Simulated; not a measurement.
# GeO4Ca2, HSE06: a self-consistent calculation at fixed positions

Program: an electronic-structure code (development build), plane waves with its own PAW datasets. The cell is strained, with displaced atoms. It was generated, and needn't be a real material.

## Input

Lengths are in Å, energies in eV and positions fractional. Keys for the starting density, mixing and convergence are left out.

```yaml
crystal:
  lattice:
    - [-0.105767, 3.709069, -0.031032]
    - [3.623008, -0.105767, 0.018095]
    - [1.729571, 1.85147, -5.991207]
  atoms:
    - { symbol: Ge, position: [0.987973, 0.013625, 0.999904] }
    - { symbol: O, position: [0.174165, 0.149344, 0.676632] }
    - { symbol: O, position: [0.920606, 0.881983, 0.296106] }
    - { symbol: O, position: [0.981, 0.553035, 0.985827] }
    - { symbol: O, position: [0.514957, 0.992017, 0.990513] }
    - { symbol: Ca, position: [0.324073, 0.360667, 0.286549] }
    - { symbol: Ca, position: [0.599919, 0.690643, 0.701624] }
kpoints:
  mp_grid: { grid: [3, 4, 2], shift: [0, 0, 0] }
magnetization:
  spin_polarized: false
scf:
  occupations: { method: fermi_dirac }
hamiltonian:
  pseudopotentials: { kind: paw }
  xc: hse06
basis:
  ecutwfc: 420
```

## Result

The hybrid ran on the mesh above. Its free energy and density were then corrected to a 5×5×3 mesh, by adding the change that a PBE run showed between the two meshes.

- Free energy: -10206.4133 eV per cell, -1458.0590 eV per atom (its zero depends on the PAW datasets)
- Valence electrons: 58
- k-points at the start of the run: 14
- Spin: not polarised

Electrons near each atom are the smooth valence density's integral over a sphere (radii in Å: Ge 1.40, O 0.95, Ca 1.40). The spheres may overlap, only waves up to 11 Å⁻¹ are summed, and the values aren't ionic charges.

| Atom | Electrons |
|---|---|
| Ge 1 | 15.36 |
| O 2 | 5.75 |
| O 3 | 5.81 |
| O 4 | 5.96 |
| O 5 | 5.91 |
| Ca 6 | 8.61 |
| Ca 7 | 8.55 |

Long-wave Fourier components of the smooth valence density, as its integral over the cell times exp(-iG·r), in electrons:

| h k l | d, Å | Re | Im |
|---|---|---|---|
| 0 0 1 | 5.984 | 15.1 | 0.36 |
| 1 0 1 | 3.555 | 7.21 | -0.83 |
| 1 0 0 | 3.522 | 8.90 | -2.19 |
| 0 1 0 | 3.472 | 10.7 | 1.39 |
| 0 1 1 | 3.455 | 5.99 | 1.93 |
| 0 0 2 | 2.992 | 2.16 | -0.54 |
| 1 0 2 | 2.737 | 9.55 | 5.99 |
| 1 0 -1 | 2.693 | 10.7 | 6.30 |
| 0 1 -1 | 2.692 | 11.1 | 0.48 |
| 0 1 2 | 2.668 | 9.27 | -0.77 |
| 1 -1 0 | 2.666 | 18.3 | 2.43 |
| 1 1 1 | 2.517 | 17.3 | -0.90 |
| 1 -1 1 | 2.452 | -5.74 | -1.68 |
| 1 -1 -1 | 2.419 | -2.46 | 1.16 |

This state isn't known to be the ground state.
